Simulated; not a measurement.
# MnCl, a composed functional: a self-consistent calculation at fixed positions

Program: an electronic-structure code (development build), plane waves with its own PAW datasets. The cell is a known structure type with other elements put in, then strained and with its atoms displaced. It was generated, and needn't be a real material.

## Input

Lengths are in Å, energies in eV and positions fractional. Keys for the starting density, mixing and convergence are left out.

```yaml
crystal:
  lattice:
    - [0.008418, 2.758351, 2.68635]
    - [2.464413, 0.058696, 2.636072]
    - [2.564874, 2.808533, -0.041764]
  atoms:
    - { symbol: Mn, position: [0.956013, 0.021062, 0.031589], spin: 4.5 }
    - { symbol: Cl, position: [0.240547, 0.274107, 0.236439] }
kpoints:
  mp_grid: { grid: [4, 4, 4], shift: [0, 0, 0] }
magnetization:
  spin_polarized: true
scf:
  occupations: { method: fermi_dirac }
hamiltonian:
  pseudopotentials: { kind: paw }
  xc:
    exchange: pbe
    correlation: pbe
    exx: { coeff: 0.121, omega: 0.27 }
basis:
  ecutwfc: 420
```

## Result

The hybrid ran on the mesh above. Its free energy and density were then corrected to a 6×6×6 mesh, by adding the change that a PBE run showed between the two meshes.

- Free energy: -4978.1675 eV per cell, -2489.0838 eV per atom (its zero depends on the PAW datasets)
- Valence electrons: 22
- k-points at the start of the run: 36
- Spin: collinear
- Total spin moment of the cell: about 4.0 μB

Electrons near each atom are the smooth valence density's integral over a sphere (radii in Å: Mn 1.40, Cl 1.28). The spheres may overlap, only waves up to 11 Å⁻¹ are summed, and the values aren't ionic charges. The spin moments are the program's own, from other spheres that don't overlap.

| Atom | Electrons | Spin moment, μB |
|---|---|---|
| Mn 1 | 14.54 | 3.60 |
| Cl 2 | 6.54 | 0.07 |

Long-wave Fourier components of the smooth valence density, as its integral over the cell times exp(-iG·r), in electrons:

| h k l | d, Å | Re | Im |
|---|---|---|---|
| 0 0 1 | 3.128 | 10.8 | -5.75 |
| 1 1 1 | 3.059 | 10.6 | 2.97 |
| 1 0 0 | 3.048 | 10.3 | -0.64 |
| 0 1 0 | 2.968 | 9.75 | -4.71 |
| 1 0 1 | 2.752 | 6.78 | 0.31 |
| 1 1 0 | 2.681 | 6.65 | 1.69 |
| 0 1 1 | 2.508 | 6.16 | -2.85 |
| 2 1 1 | 1.925 | 8.36 | 1.68 |
| 0 1 -1 | 1.916 | 8.47 | 0.21 |
| 1 1 2 | 1.893 | 8.15 | -1.73 |
| 1 0 -1 | 1.865 | 7.40 | 3.23 |
| 1 -1 0 | 1.817 | 7.23 | 2.93 |
| 1 2 1 | 1.800 | 7.60 | -1.41 |
| 1 0 2 | 1.665 | 5.98 | -0.18 |

This state isn't known to be the ground state.
